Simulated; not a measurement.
# ReTmO6Ba2, PBE: a self-consistent calculation at fixed positions

Program: an electronic-structure code (development build), plane waves with its own PAW datasets. The cell is disordered. It was generated, and needn't be a real material.

## Input

Lengths are in Å, energies in eV and positions fractional. Keys for the starting density, mixing and convergence are left out.

```yaml
crystal:
  lattice:
    - [5.602554, 0.477403, 0.47321]
    - [0.112866, 4.632315, -1.128523]
    - [-0.155684, -0.211265, 5.898342]
  atoms:
    - { symbol: Re, position: [0.695481, 0.250787, 0.54823], spin: 2.0 }
    - { symbol: Tm, position: [0.026099, 0.941446, 0.787899], spin: 2.0 }
    - { symbol: O, position: [0.595511, 0.293318, 0.129759], spin: 0.0 }
    - { symbol: O, position: [0.418092, 0.026277, 0.6661], spin: 0.0 }
    - { symbol: O, position: [0.281345, 0.326192, 0.857907], spin: 0.0 }
    - { symbol: O, position: [0.675687, 0.812746, 0.59007], spin: 0.0 }
    - { symbol: O, position: [0.058696, 0.83055, 0.175918], spin: 0.0 }
    - { symbol: O, position: [0.453362, 0.75611, 0.418016], spin: 0.0 }
    - { symbol: Ba, position: [0.179159, 0.350559, 0.345557], spin: 0.0 }
    - { symbol: Ba, position: [0.529695, 0.752585, 0.989078], spin: 0.0 }
kpoints:
  mp_grid: { grid: [3, 4, 3], shift: [0.5, 0.5, 0.0] }
magnetization:
  spin_polarized: true
  magnetic_field: -34.73
scf:
  occupations: { method: fermi_dirac }
hamiltonian:
  pseudopotentials: { kind: paw }
  xc: pbe
basis:
  ecutwfc: 420
```

## Result

- Free energy: -39070.8545 eV per cell, -3907.0854 eV per atom (its zero depends on the PAW datasets)
- Energy extrapolated to zero smearing: -39070.6890 eV per cell
- Valence electrons: 94
- k-points at the start of the run: 18
- Spin: collinear
- Total spin moment of the cell: about -3.4 μB

Electrons near each atom are the smooth valence density's integral over a sphere (radii in Å: Re 1.40, Tm 1.40, O 0.95, Ba 1.40). The spheres may overlap, only waves up to 11 Å⁻¹ are summed, and the values aren't ionic charges. The spin moments are the program's own, from other spheres that don't overlap.

| Atom | Electrons | Spin moment, μB |
|---|---|---|
| Re 1 | 13.33 | -1.49 |
| Tm 2 | 20.89 | -1.36 |
| O 3 | 5.51 | -0.06 |
| O 4 | 5.66 | 0.09 |
| O 5 | 5.55 | -0.02 |
| O 6 | 5.64 | 0.19 |
| O 7 | 5.51 | -0.07 |
| O 8 | 5.56 | 0.41 |
| Ba 9 | 7.51 | -0.02 |
| Ba 10 | 7.57 | -0.03 |

Long-wave Fourier components of the smooth valence density, as its integral over the cell times exp(-iG·r), in electrons:

| h k l | d, Å | Re | Im |
|---|---|---|---|
| 0 0 1 | 5.663 | -6.14 | 17.9 |
| 1 0 0 | 5.603 | -1.14 | -0.35 |
| 0 1 0 | 4.564 | 20.1 | 0.67 |
| 0 1 -1 | 4.164 | 2.72 | -13.8 |
| 1 0 1 | 4.155 | 6.84 | -0.19 |
| 1 0 -1 | 3.831 | 8.46 | -19.0 |
| 1 1 0 | 3.736 | 16.6 | 5.85 |
| 1 1 -1 | 3.401 | 5.08 | -2.48 |
| 1 -1 0 | 3.370 | 10.2 | -6.68 |
| 1 -1 1 | 3.286 | 19.3 | 6.28 |
| 0 1 1 | 3.152 | -1.58 | 22.7 |
| 1 1 1 | 2.896 | 2.67 | 9.35 |
| 0 0 2 | 2.832 | -7.35 | -1.56 |
| 2 0 0 | 2.802 | 13.3 | -15.7 |

This state isn't known to be the ground state. An open f shell has many self-consistent states, and a run often ends in a higher one.
